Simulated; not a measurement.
# I4Sr4O2Pt, PBE: a self-consistent calculation at fixed positions

Program: an electronic-structure code (development build), plane waves with its own PAW datasets. The cell is a crystal's, with a point defect. It was generated, and needn't be a real material.

## Input

Lengths are in Å, energies in eV and positions fractional. Keys for the starting density, mixing and convergence are left out.

```yaml
crystal:
  lattice:
    - [0.139747, -0.009405, 6.560475]
    - [7.574731, 0.229113, 0.159982]
    - [3.91771, 6.614322, -3.209656]
  atoms:
    - { symbol: I, position: [0.852208, 0.28346, 0.681297] }
    - { symbol: I, position: [0.153131, 0.69768, 0.299683] }
    - { symbol: I, position: [0.721998, 0.998583, 0.334391] }
    - { symbol: I, position: [0.279607, 0.025478, 0.669727] }
    - { symbol: Sr, position: [0.612223, 0.550609, 0.186343] }
    - { symbol: Sr, position: [0.386855, 0.394789, 0.813506] }
    - { symbol: Sr, position: [0.933534, 0.75032, 0.803854] }
    - { symbol: Sr, position: [0.10259, 0.258757, 0.168506] }
    - { symbol: O, position: [0.245521, 0.473406, 0.004728] }
    - { symbol: O, position: [0.807753, 0.47156, 0.024714] }
    - { symbol: Pt, position: [0.200157, 0.966951, 0.028567] }
kpoints:
  mp_grid: { grid: [3, 3, 3], shift: [0.5, 0.0, 0.5] }
magnetization:
  spin_polarized: false
scf:
  occupations: { method: fermi_dirac, width: 0.0422 }
  lower_state_search: "off"
hamiltonian:
  pseudopotentials: { kind: paw }
  xc: pbe
basis:
  ecutwfc: 420
```

## Result

- Free energy: -57898.1677 eV per cell, -5263.4698 eV per atom (its zero depends on the PAW datasets)
- Energy extrapolated to zero smearing: -57898.1677 eV per cell
- Valence electrons: 138
- k-points at the start of the run: 14
- Spin: not polarised

Electrons near each atom are the smooth valence density's integral over a sphere (radii in Å: I 1.40, Sr 1.40, O 0.95, Pt 1.40). The spheres may overlap, only waves up to 11 Å⁻¹ are summed, and the values aren't ionic charges.

| Atom | Electrons |
|---|---|
| I 1 | 15.18 |
| I 2 | 15.32 |
| I 3 | 15.16 |
| I 4 | 15.15 |
| Sr 5 | 8.03 |
| Sr 6 | 8.01 |
| Sr 7 | 8.19 |
| Sr 8 | 8.62 |
| O 9 | 5.72 |
| O 10 | 5.71 |
| Pt 11 | 17.20 |

Long-wave Fourier components of the smooth valence density, as its integral over the cell times exp(-iG·r), in electrons:

| h k l | d, Å | Re | Im |
|---|---|---|---|
| 0 1 1 | 6.712 | 7.99 | 3.54 |
| 0 0 1 | 6.486 | 14.7 | -3.98 |
| 0 1 0 | 6.364 | 11.7 | -3.87 |
| 1 0 -1 | 5.863 | 1.09 | -17.9 |
| 1 0 0 | 5.840 | 20.5 | -17.1 |
| 1 1 0 | 5.060 | 13.0 | -9.80 |
| 1 -1 -1 | 4.852 | -2.06 | -18.0 |
| 1 1 1 | 4.064 | 17.5 | -14.4 |
| 1 -1 -2 | 3.967 | 20.8 | -7.73 |
| 1 1 -1 | 3.920 | -15.1 | -8.30 |
| 0 1 2 | 3.856 | -20.3 | -1.66 |
| 1 -1 0 | 3.808 | -8.47 | -13.1 |
| 0 2 1 | 3.780 | 0.28 | 4.01 |
| 0 1 -1 | 3.658 | -28.8 | 0.35 |

This state isn't known to be the ground state.
